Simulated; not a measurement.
# AuCs2, PBE: a self-consistent calculation at fixed positions

Program: an electronic-structure code (development build), plane waves with its own PAW datasets. The cell is a known structure type with other elements put in, at an estimated volume. It was generated, and needn't be a real material.

## Input

Lengths are in Å, energies in eV and positions fractional. Keys for the starting density, mixing and convergence are left out.

```yaml
crystal:
  lattice:
    - [4.1758, 0.0, 0.0]
    - [-2.0879, 3.616355, 0.0]
    - [-2.0879, 1.205452, 6.85663]
  atoms:
    - { symbol: Au, position: [0.0, 0.0, 0.0] }
    - { symbol: Cs, position: [0.255, 0.745, 0.765] }
    - { symbol: Cs, position: [0.745, 0.255, 0.235] }
kpoints:
  mp_grid: { grid: [5, 5, 3], shift: [0.5, 0.5, 0.5] }
magnetization:
  spin_polarized: false
scf:
  occupations: { method: fermi_dirac }
  lower_state_search: "off"
hamiltonian:
  pseudopotentials: { kind: paw }
  xc: pbe
basis:
  ecutwfc: 420
```

## Result

- Free energy: -24488.6945 eV per cell, -8162.8982 eV per atom (its zero depends on the PAW datasets)
- Energy extrapolated to zero smearing: -24488.6689 eV per cell
- Valence electrons: 37
- k-points at the start of the run: 24
- Spin: not polarised

Electrons near each atom are the smooth valence density's integral over a sphere (radii in Å: Au 1.40, Cs 1.40). The spheres may overlap, only waves up to 11 Å⁻¹ are summed, and the values aren't ionic charges.

| Atom | Electrons |
|---|---|
| Au 1 | 18.11 |
| Cs 2 | 6.80 |
| Cs 3 | 6.80 |

Long-wave Fourier components of the smooth valence density, as its integral over the cell times exp(-iG·r), in electrons:

| h k l | d, Å | Re | Im |
|---|---|---|---|
| 0 0 1 | 6.857 | 18.7 | 0.00 |
| 0 1 0 | 3.562 | 13.2 | 0.00 |
| 1 0 0 | 3.562 | 13.2 | 0.00 |
| 1 -1 -1 | 3.562 | 13.2 | 0.00 |
| 0 0 2 | 3.428 | 5.61 | 0.00 |
| 0 1 1 | 3.412 | 5.59 | 0.00 |
| 1 0 -1 | 3.412 | 5.59 | 0.00 |
| 1 -1 0 | 3.412 | 5.61 | 0.00 |
| 0 1 -1 | 2.958 | 17.3 | 0.00 |
| 1 0 1 | 2.958 | 17.3 | 0.00 |
| 1 -1 -2 | 2.958 | 17.3 | 0.00 |
| 1 -1 1 | 2.716 | 10.0 | 0.00 |
| 0 1 2 | 2.716 | 10.0 | 0.00 |
| 1 0 -2 | 2.716 | 10.0 | 0.00 |

This state isn't known to be the ground state.
